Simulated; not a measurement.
# NiSnMn, PBEsol: a self-consistent calculation at fixed positions

Program: an electronic-structure code (development build), plane waves with its own PAW datasets. The cell is a known structure type with other elements put in, then strained and with its atoms displaced. It was generated, and needn't be a real material.

## Input

Lengths are in Å, energies in eV and positions fractional. Keys for the starting density, mixing and convergence are left out.

```yaml
crystal:
  lattice:
    - [0.060559, 2.847534, 2.920316]
    - [2.913962, 0.022934, 2.957941]
    - [2.95829, 2.929487, -0.021394]
  atoms:
    - { symbol: Ni, position: [0.50973, 0.438313, 0.503572] }
    - { symbol: Sn, position: [0.982921, 0.992244, 0.060536] }
    - { symbol: Mn, position: [0.203149, 0.245833, 0.28617] }
kpoints:
  mp_grid: { grid: [6, 5, 5], shift: [0.5, 0.0, 0.0] }
magnetization:
  spin_polarized: false
scf:
  occupations: { method: fermi_dirac, width: 0.0345 }
  lower_state_search: "off"
hamiltonian:
  pseudopotentials: { kind: paw }
  xc: pbesol
basis:
  ecutwfc: 420
```

## Result

- Free energy: -15621.6682 eV per cell, -5207.2227 eV per atom (its zero depends on the PAW datasets)
- Energy extrapolated to zero smearing: -15621.6505 eV per cell
- Valence electrons: 47
- k-points at the start of the run: 75
- Spin: not polarised

Electrons near each atom are the smooth valence density's integral over a sphere (radii in Å: Ni 1.38, Sn 1.40, Mn 1.40). The spheres may overlap, only waves up to 11 Å⁻¹ are summed, and the values aren't ionic charges.

| Atom | Electrons |
|---|---|
| Ni 1 | 17.65 |
| Sn 2 | 12.57 |
| Mn 3 | 14.92 |

Long-wave Fourier components of the smooth valence density, as its integral over the cell times exp(-iG·r), in electrons:

| h k l | d, Å | Re | Im |
|---|---|---|---|
| 0 0 1 | 3.418 | -8.50 | -14.0 |
| 1 1 1 | 3.385 | -5.98 | 4.78 |
| 0 1 0 | 3.348 | -4.03 | -16.0 |
| 1 0 0 | 3.291 | -2.19 | -8.69 |
| 1 1 0 | 2.949 | 10.9 | 2.30 |
| 0 1 1 | 2.904 | 9.93 | 4.28 |
| 1 0 1 | 2.875 | 10.7 | -3.93 |
| 1 1 2 | 2.082 | 22.5 | -1.14 |
| 0 1 -1 | 2.080 | 22.4 | 8.54 |
| 1 2 1 | 2.076 | 21.3 | 6.83 |
| 1 0 -1 | 2.063 | 22.2 | 5.97 |
| 2 1 1 | 2.038 | 22.6 | 4.81 |
| 1 -1 0 | 2.007 | 21.9 | -2.26 |
| 1 1 -1 | 1.785 | -1.66 | -6.53 |

This state isn't known to be the ground state.
